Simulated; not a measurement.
# Se2PtNi2, a composed functional: a self-consistent calculation at fixed positions

Program: an electronic-structure code (development build), plane waves with its own PAW datasets. The cell is a known structure type with other elements put in, then strained and with its atoms displaced. It was generated, and needn't be a real material.

## Input

Lengths are in Å, energies in eV and positions fractional. Keys for the starting density, mixing and convergence are left out.

```yaml
crystal:
  lattice:
    - [0.082318, 3.79877, -0.045424]
    - [3.757029, 0.082318, -0.064408]
    - [2.030773, 2.018898, -6.475153]
  atoms:
    - { symbol: Se, position: [0.354845, 0.346374, 0.303135] }
    - { symbol: Se, position: [0.646168, 0.689158, 0.711597] }
    - { symbol: Pt, position: [0.010399, 0.003954, 0.988537] }
    - { symbol: Ni, position: [0.73508, 0.234129, 0.510853], spin: 2.0 }
    - { symbol: Ni, position: [0.238017, 0.750857, 0.491824], spin: 2.0 }
kpoints:
  mp_grid: { grid: [5, 5, 3], shift: [0, 0, 0] }
magnetization:
  spin_polarized: true
scf:
  occupations: { method: fermi_dirac }
hamiltonian:
  pseudopotentials: { kind: paw }
  xc: { exchange: pbesol, correlation: pbesol, exx: { coeff: 0.283 } }
basis:
  ecutwfc: 420
```

## Result

- Free energy: -34932.9686 eV per cell, -6986.5937 eV per atom (its zero depends on the PAW datasets)
- Energy extrapolated to zero smearing: -34932.9644 eV per cell
- Valence electrons: 86
- k-points at the start of the run: 38
- Spin: collinear
- Total spin moment of the cell: about 1.7 μB

Electrons near each atom are the smooth valence density's integral over a sphere (radii in Å: Se 1.40, Pt 1.40, Ni 1.38). The spheres may overlap, only waves up to 11 Å⁻¹ are summed, and the values aren't ionic charges. The spin moments are the program's own, from other spheres that don't overlap.

| Atom | Electrons | Spin moment, μB |
|---|---|---|
| Se 1 | 15.33 | 0.14 |
| Se 2 | 15.37 | 0.10 |
| Pt 3 | 16.51 | -0.64 |
| Ni 4 | 18.20 | 0.94 |
| Ni 5 | 18.06 | 1.05 |

Long-wave Fourier components of the smooth valence density, as its integral over the cell times exp(-iG·r), in electrons:

| h k l | d, Å | Re | Im |
|---|---|---|---|
| 0 0 1 | 6.416 | -25.7 | 1.80 |
| 1 0 1 | 3.663 | -3.04 | 0.66 |
| 0 1 1 | 3.635 | -4.11 | 3.35 |
| 1 0 0 | 3.617 | -2.40 | -0.81 |
| 0 1 0 | 3.570 | 2.77 | 0.99 |
| 0 0 2 | 3.208 | 20.3 | 2.96 |
| 1 0 2 | 2.872 | 33.0 | -0.85 |
| 0 1 2 | 2.869 | 26.7 | -2.51 |
| 1 0 -1 | 2.807 | 31.3 | -0.44 |
| 0 1 -1 | 2.775 | 27.0 | -2.42 |
| 1 1 1 | 2.728 | 4.03 | -6.60 |
| 1 -1 0 | 2.613 | 3.54 | 0.76 |
| 1 1 2 | 2.548 | 31.0 | 3.99 |
| 1 1 0 | 2.474 | 25.4 | 3.33 |

This state isn't known to be the ground state.
